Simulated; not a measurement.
# Sr2CrMnO6, PBE +U: a self-consistent calculation at fixed positions

Program: an electronic-structure code (development build), plane waves with its own PAW datasets. The cell is a known structure type with other elements put in, then strained and with its atoms displaced. It was generated, and needn't be a real material.

## Input

Lengths are in Å, energies in eV and positions fractional. Keys for the starting density, mixing and convergence are left out.

```yaml
crystal:
  lattice:
    - [-0.056598, 5.303654, 0.140515]
    - [5.421399, -0.056598, 0.06833]
    - [2.632698, 2.52132, -3.967735]
  atoms:
    - { symbol: Sr, position: [0.239466, 0.753273, 0.497025] }
    - { symbol: Sr, position: [0.743604, 0.253554, 0.499241] }
    - { symbol: Cr, position: [0.001287, 0.007569, 0.005865], spin: 3.0 }
    - { symbol: Mn, position: [0.496105, 0.503381, 0.016757], spin: 4.5 }
    - { symbol: O, position: [0.774933, 0.772715, 0.468179] }
    - { symbol: O, position: [0.232183, 0.232615, 0.534392] }
    - { symbol: O, position: [0.261676, 0.263161, 0.97185] }
    - { symbol: O, position: [0.256986, 0.772953, 0.961703] }
    - { symbol: O, position: [0.773116, 0.763932, 0.980099] }
    - { symbol: O, position: [0.771354, 0.25331, 0.96269] }
kpoints:
  mp_grid: { grid: [4, 4, 5], shift: [0.5, 0.0, 0.0] }
magnetization:
  spin_polarized: true
scf:
  occupations: { method: fermi_dirac }
hamiltonian:
  pseudopotentials: { kind: paw }
  xc: pbe
  hubbard:
    sites:
      - { species: Cr, l: d, u_eff: 3.64 }
      - { species: Mn, l: d, u_eff: 6.64 }
    projectors: all-electron-ortho-atomic
basis:
  ecutwfc: 420
```

## Result

- Free energy: -17770.0095 eV per cell, -1777.0010 eV per atom (its zero depends on the PAW datasets)
- Energy extrapolated to zero smearing: -17769.9466 eV per cell
- Valence electrons: 85
- k-points at the start of the run: 40
- Spin: collinear
- Total spin moment of the cell: about 5.0 μB

Electrons near each atom are the smooth valence density's integral over a sphere (radii in Å: Sr 1.40, Cr 1.40, Mn 1.40, O 0.95). The spheres may overlap, only waves up to 11 Å⁻¹ are summed, and the values aren't ionic charges. The spin moments are the program's own, from other spheres that don't overlap.

| Atom | Electrons | Spin moment, μB |
|---|---|---|
| Sr 1 | 8.08 | 0.00 |
| Sr 2 | 8.08 | 0.00 |
| Cr 3 | 15.12 | 1.45 |
| Mn 4 | 14.90 | 3.50 |
| O 5 | 5.67 | -0.12 |
| O 6 | 5.69 | -0.12 |
| O 7 | 5.72 | -0.17 |
| O 8 | 5.70 | -0.17 |
| O 9 | 5.73 | -0.16 |
| O 10 | 5.71 | -0.14 |

Long-wave Fourier components of the smooth valence density, as its integral over the cell times exp(-iG·r), in electrons:

| h k l | d, Å | Re | Im |
|---|---|---|---|
| 0 1 0 | 4.564 | 1.00 | -0.34 |
| 1 0 0 | 4.548 | 1.47 | -0.51 |
| 0 1 1 | 4.457 | 0.92 | 0.72 |
| 1 0 1 | 4.337 | 0.66 | 0.56 |
| 0 0 1 | 4.067 | 20.1 | 2.33 |
| 1 -1 0 | 3.831 | 20.3 | -0.19 |
| 1 1 1 | 3.747 | 20.1 | -2.01 |
| 1 1 0 | 2.834 | 19.0 | 0.36 |
| 1 -1 -1 | 2.816 | 18.7 | 3.29 |
| 1 -1 1 | 2.762 | 18.5 | -0.61 |
| 0 2 1 | 2.710 | 17.8 | -3.62 |
| 1 1 2 | 2.684 | 17.1 | -0.59 |
| 2 0 1 | 2.649 | 17.5 | -0.41 |
| 1 0 -1 | 2.466 | -3.23 | -0.96 |

This state isn't known to be the ground state.
